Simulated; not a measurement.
# Co2Bi2, PBE: a self-consistent calculation at fixed positions

Program: an electronic-structure code (development build), plane waves with its own PAW datasets. The cell is a known structure type with other elements put in, then strained and with its atoms displaced. It was generated, and needn't be a real material.

## Input

Lengths are in Å, energies in eV and positions fractional. Keys for the starting density, mixing and convergence are left out.

```yaml
crystal:
  lattice:
    - [2.043315, 3.495612, -0.000659]
    - [-2.047804, 3.498204, -0.021286]
    - [0.026909, -0.016529, 5.307728]
  atoms:
    - { symbol: Co, position: [0.050947, 0.983468, 0.051796] }
    - { symbol: Co, position: [0.857558, 0.057858, 0.490128] }
    - { symbol: Bi, position: [0.320059, 0.333973, 0.246809] }
    - { symbol: Bi, position: [0.688904, 0.688559, 0.757232] }
kpoints:
  mp_grid: { grid: [5, 5, 4], shift: [0.5, 0.0, 0.0] }
magnetization:
  spin_polarized: false
scf:
  occupations: { method: fermi_dirac }
  lower_state_search: "off"
hamiltonian:
  pseudopotentials: { kind: paw }
  xc: pbe
basis:
  ecutwfc: 420
```

## Result

- Free energy: -35043.3139 eV per cell, -8760.8285 eV per atom (its zero depends on the PAW datasets)
- Energy extrapolated to zero smearing: -35043.2442 eV per cell
- Valence electrons: 64
- k-points at the start of the run: 51
- Spin: not polarised

Electrons near each atom are the smooth valence density's integral over a sphere (radii in Å: Co 1.39, Bi 1.40). The spheres may overlap, only waves up to 11 Å⁻¹ are summed, and the values aren't ionic charges.

| Atom | Electrons |
|---|---|
| Co 1 | 16.89 |
| Co 2 | 17.00 |
| Bi 3 | 13.14 |
| Bi 4 | 12.97 |

Long-wave Fourier components of the smooth valence density, as its integral over the cell times exp(-iG·r), in electrons:

| h k l | d, Å | Re | Im |
|---|---|---|---|
| 0 0 1 | 5.307 | 0.00 | -5.88 |
| 0 1 0 | 3.533 | 18.2 | -2.86 |
| 1 0 0 | 3.529 | 14.0 | 6.57 |
| 1 1 0 | 3.497 | 13.2 | 5.15 |
| 0 1 -1 | 2.957 | 13.6 | 9.68 |
| 1 0 1 | 2.946 | -11.5 | -17.3 |
| 1 0 -1 | 2.931 | 18.0 | -9.47 |
| 1 1 -1 | 2.929 | -10.7 | -3.32 |
| 0 1 1 | 2.925 | -13.6 | 2.13 |
| 1 1 1 | 2.912 | 11.6 | -14.7 |
| 0 0 2 | 2.654 | 7.43 | -5.36 |
| 0 1 -2 | 2.134 | 21.2 | 1.95 |
| 1 0 2 | 2.127 | 14.2 | 0.03 |
| 1 1 -2 | 2.120 | 24.1 | 7.78 |

This state isn't known to be the ground state.
